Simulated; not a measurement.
# GeBaP2O8, a composed functional: a self-consistent calculation at fixed positions

Program: an electronic-structure code (development build), plane waves with its own PAW datasets. The cell is strained, with displaced atoms. It was generated, and needn't be a real material.

## Input

Lengths are in Å, energies in eV and positions fractional. Keys for the starting density, mixing and convergence are left out.

```yaml
crystal:
  lattice:
    - [3.90366, 2.531258, 0.055599]
    - [3.822661, -2.404117, 0.037483]
    - [0.556271, -0.0168, -7.433898]
  atoms:
    - { symbol: Ge, position: [0.956608, 0.008923, 0.996793] }
    - { symbol: Ba, position: [0.010507, 0.961386, 0.514903] }
    - { symbol: P, position: [0.376166, 0.380045, 0.789833] }
    - { symbol: P, position: [0.648677, 0.606102, 0.169817] }
    - { symbol: O, position: [0.199497, 0.247721, 0.925784] }
    - { symbol: O, position: [0.793737, 0.774828, 0.053627] }
    - { symbol: O, position: [0.298963, 0.322902, 0.608903] }
    - { symbol: O, position: [0.693953, 0.68487, 0.358958] }
    - { symbol: O, position: [0.751745, 0.22743, 0.822681] }
    - { symbol: O, position: [0.746929, 0.255671, 0.179819] }
    - { symbol: O, position: [0.285099, 0.790845, 0.188882] }
    - { symbol: O, position: [0.261016, 0.722761, 0.794564] }
kpoints:
  mp_grid: { grid: [4, 5, 3], shift: [0.0, 0.5, 0.0] }
magnetization:
  spin_polarized: false
scf:
  occupations: { method: cold, width: 0.1096 }
  lower_state_search: "off"
hamiltonian:
  pseudopotentials: { kind: paw }
  xc:
    exchange: { pbe: { weight: 1.0, kappa: 0.727, mu: 0.1435 } }
    correlation: pbe
basis:
  ecutwfc: 420
```

## Result

- Free energy: -16103.8990 eV per cell, -1341.9916 eV per atom (its zero depends on the PAW datasets)
- Energy extrapolated to zero smearing: -16103.8990 eV per cell
- Valence electrons: 82
- k-points at the start of the run: 31
- Spin: not polarised

Electrons near each atom are the smooth valence density's integral over a sphere (radii in Å: Ge 1.40, Ba 1.40, P 1.39, O 0.95). The spheres may overlap, only waves up to 11 Å⁻¹ are summed, and the values aren't ionic charges.

| Atom | Electrons |
|---|---|
| Ge 1 | 15.91 |
| Ba 2 | 7.44 |
| P 3 | 10.67 |
| P 4 | 10.93 |
| O 5 | 5.98 |
| O 6 | 6.28 |
| O 7 | 5.95 |
| O 8 | 5.92 |
| O 9 | 6.04 |
| O 10 | 6.08 |
| O 11 | 5.91 |
| O 12 | 6.10 |

Long-wave Fourier components of the smooth valence density, as the integral over the cell of the density times exp(-iG·r), in electrons:

| h k l | d, Å | Re | Im |
|---|---|---|---|
| 0 0 1 | 7.440 | 18.7 | 1.33 |
| 1 0 0 | 4.219 | 10.8 | 2.83 |
| 0 1 0 | 4.094 | 9.67 | 0.41 |
| 1 1 0 | 3.854 | 18.1 | 2.41 |
| 0 0 2 | 3.720 | 4.80 | -1.03 |
| 1 0 1 | 3.716 | 22.6 | 7.45 |
| 0 1 1 | 3.647 | 21.5 | -2.50 |
| 1 0 -1 | 3.626 | -4.97 | 3.82 |
| 0 1 -1 | 3.529 | -3.35 | -1.10 |
| 1 1 1 | 3.514 | -1.12 | 1.78 |
| 1 1 -1 | 3.338 | 19.4 | -0.67 |
| 1 0 2 | 2.831 | 14.0 | 3.82 |
| 0 1 2 | 2.808 | 13.8 | -2.12 |
| 1 1 2 | 2.765 | -1.03 | 3.22 |

This state isn't known to be the ground state.
